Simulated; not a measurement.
# Au2Tl2Cl8, r2SCAN: a self-consistent calculation at fixed positions

Program: an electronic-structure code (development build), plane waves with its own PAW datasets. The cell is a slab in vacuum. It was generated, and needn't be a real material.

## Input

Lengths are in Å, energies in eV and positions fractional. Keys for the starting density, mixing and convergence are left out.

```yaml
crystal:
  lattice:
    - [10.624609, 0.0, 0.0]
    - [1.210666, 9.723077, 0.0]
    - [0.0, 0.0, 20.16303928]
  atoms:
    - { symbol: Au, position: [0.079727, 0.579195, 0.5622284] }
    - { symbol: Au, position: [0.318753, 0.00943, 0.48805749] }
    - { symbol: Tl, position: [0.706998, 0.781554, 0.52258431] }
    - { symbol: Tl, position: [0.913469, 0.248572, 0.43855122] }
    - { symbol: Cl, position: [0.970626, 0.597475, 0.48036921] }
    - { symbol: Cl, position: [0.426857, 0.97757, 0.57843657] }
    - { symbol: Cl, position: [0.681611, 0.451734, 0.50168133] }
    - { symbol: Cl, position: [0.726956, 0.114577, 0.54914818] }
    - { symbol: Cl, position: [0.222071, 0.683797, 0.53206524] }
    - { symbol: Cl, position: [0.439082, 0.856117, 0.42156343] }
    - { symbol: Cl, position: [0.382895, 0.372658, 0.43609186] }
    - { symbol: Cl, position: [0.181744, 0.209978, 0.53686787] }
kpoints:
  mp_grid: { grid: [2, 2, 1], shift: [0.5, 0.5, 0.0] }
magnetization:
  spin_polarized: false
scf:
  occupations: { method: fermi_dirac }
  lower_state_search: "off"
hamiltonian:
  pseudopotentials: { kind: paw }
  xc: r2scan
efield:
  axis: 3
  dipole_correction: true
  amplitude: 0.065
basis:
  ecutwfc: 500
```

## Result

- Free energy: -57911.1746 eV per cell, -4825.9312 eV per atom (its zero depends on the PAW datasets)
- Energy extrapolated to zero smearing: -57910.8977 eV per cell
- Valence electrons: 120
- k-points at the start of the run: 2
- Spin: not polarised

Electrons near each atom are the smooth valence density's integral over a sphere (radii in Å: Au 1.40, Tl 1.40, Cl 1.28). The spheres may overlap, only waves up to 11 Å⁻¹ are summed, and the values aren't ionic charges.

| Atom | Electrons |
|---|---|
| Au 1 | 18.34 |
| Au 2 | 17.85 |
| Tl 3 | 11.07 |
| Tl 4 | 11.06 |
| Cl 5 | 6.53 |
| Cl 6 | 6.27 |
| Cl 7 | 6.03 |
| Cl 8 | 6.05 |
| Cl 9 | 6.48 |
| Cl 10 | 6.19 |
| Cl 11 | 5.96 |
| Cl 12 | 6.11 |

Long-wave Fourier components of the smooth valence density, as the integral over the cell of the density times exp(-iG·r), in electrons:

| h k l | d, Å | Re | Im |
|---|---|---|---|
| 0 0 1 | 20.163 | -113 | 4.33 |
| 1 0 0 | 10.543 | 4.58 | -15.8 |
| 0 0 2 | 10.082 | 93.2 | -8.12 |
| 0 1 0 | 9.723 | 2.81 | 5.34 |
| 1 0 1 | 9.343 | -2.59 | 18.7 |
| 1 0 -1 | 9.343 | -6.32 | 10.5 |
| 0 1 1 | 8.758 | -9.75 | -7.22 |
| 0 1 -1 | 8.758 | 4.21 | -3.42 |
| 1 1 0 | 7.633 | -27.1 | -11.6 |
| 1 0 2 | 7.287 | 0.73 | -18.4 |
| 1 0 -2 | 7.287 | 7.08 | -3.88 |
| 1 1 1 | 7.139 | 15.9 | 4.80 |
| 1 1 -1 | 7.139 | 35.4 | 17.9 |
| 0 1 2 | 6.998 | 15.5 | 8.94 |

This state isn't known to be the ground state.
